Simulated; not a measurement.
# Ni12C4, PBE +U: a self-consistent calculation at fixed positions

Program: an electronic-structure code (development build), plane waves with its own PAW datasets. The cell is strained, with displaced atoms. It was generated, and needn't be a real material.

## Input

Lengths are in Å, energies in eV and positions fractional. Keys for the starting density, mixing and convergence are left out.

```yaml
crystal:
  lattice:
    - [4.52594, -0.089227, -0.042458]
    - [-0.114522, 6.008881, -0.041553]
    - [-0.037658, -0.028714, 3.995689]
  atoms:
    - { symbol: Ni, position: [0.533808, 0.755568, 0.140018], spin: 2.0 }
    - { symbol: Ni, position: [0.978871, 0.214511, 0.613346], spin: 2.0 }
    - { symbol: Ni, position: [0.053449, 0.736567, 0.350476], spin: 2.0 }
    - { symbol: Ni, position: [0.498033, 0.289274, 0.8311], spin: 2.0 }
    - { symbol: Ni, position: [0.277444, 0.436386, 0.302321], spin: 2.0 }
    - { symbol: Ni, position: [0.171341, 0.547464, 0.762409], spin: 2.0 }
    - { symbol: Ni, position: [0.843213, 0.067639, 0.184725], spin: 2.0 }
    - { symbol: Ni, position: [0.639735, 0.937412, 0.695818], spin: 2.0 }
    - { symbol: Ni, position: [0.679976, 0.572337, 0.659884], spin: 2.0 }
    - { symbol: Ni, position: [0.846406, 0.43406, 0.197471], spin: 2.0 }
    - { symbol: Ni, position: [0.190776, 0.923295, 0.851373], spin: 2.0 }
    - { symbol: Ni, position: [0.337148, 0.015604, 0.310994], spin: 2.0 }
    - { symbol: C, position: [0.402737, 0.719524, 0.525617] }
    - { symbol: C, position: [0.088804, 0.249835, 0.020996] }
    - { symbol: C, position: [0.884778, 0.798963, 0.975073] }
    - { symbol: C, position: [0.625154, 0.238299, 0.414842] }
kpoints:
  mp_grid: { grid: [4, 3, 5], shift: [0.5, 0.5, 0.0] }
magnetization:
  spin_polarized: true
scf:
  occupations: { method: fermi_dirac }
  lower_state_search: "off"
hamiltonian:
  pseudopotentials: { kind: paw }
  xc: pbe
  hubbard:
    projectors: all-electron-ortho-atomic
    sites: [{ species: Ni, l: d, u_eff: 4.16 }]
basis:
  ecutwfc: 420
```

## Result

- Free energy: -71031.6894 eV per cell, -4439.4806 eV per atom (its zero depends on the PAW datasets)
- Energy extrapolated to zero smearing: -71031.6040 eV per cell
- Valence electrons: 232
- k-points at the start of the run: 30
- Spin: collinear, with every site's spin moment under 0.01 μB

Electrons near each atom are the smooth valence density's integral over a sphere (radii in Å: Ni 1.38, C 1.06). The spheres may overlap, only waves up to 11 Å⁻¹ are summed, and the values aren't ionic charges.

| Atom | Electrons |
|---|---|
| Ni 1 | 20.31 |
| Ni 2 | 20.04 |
| Ni 3 | 20.35 |
| Ni 4 | 19.38 |
| Ni 5 | 20.14 |
| Ni 6 | 19.87 |
| Ni 7 | 20.53 |
| Ni 8 | 20.01 |
| Ni 9 | 19.90 |
| Ni 10 | 20.21 |
| Ni 11 | 20.06 |
| Ni 12 | 20.07 |
| C 13 | 5.22 |
| C 14 | 4.84 |
| C 15 | 4.92 |
| C 16 | 4.69 |

Long-wave Fourier components of the smooth valence density, as its integral over the cell times exp(-iG·r), in electrons:

| h k l | d, Å | Re | Im |
|---|---|---|---|
| 0 1 0 | 6.005 | -0.15 | 5.27 |
| 1 0 0 | 4.523 | 2.74 | -4.27 |
| 0 0 1 | 3.995 | -5.66 | -3.98 |
| 1 -1 0 | 3.682 | -11.4 | 9.72 |
| 1 1 0 | 3.547 | 2.26 | -6.26 |
| 0 1 -1 | 3.349 | 2.91 | 3.86 |
| 0 1 1 | 3.304 | 10.8 | -1.34 |
| 1 0 -1 | 3.023 | -5.29 | 12.4 |
| 0 2 0 | 3.002 | 18.3 | 8.80 |
| 1 0 1 | 2.966 | -10.2 | -9.30 |
| 1 -1 -1 | 2.717 | -1.77 | -12.6 |
| 1 -1 1 | 2.699 | 5.06 | 4.96 |
| 1 1 -1 | 2.684 | 12.8 | -2.23 |
| 1 1 1 | 2.622 | 0.62 | 1.11 |

This state isn't known to be the ground state.
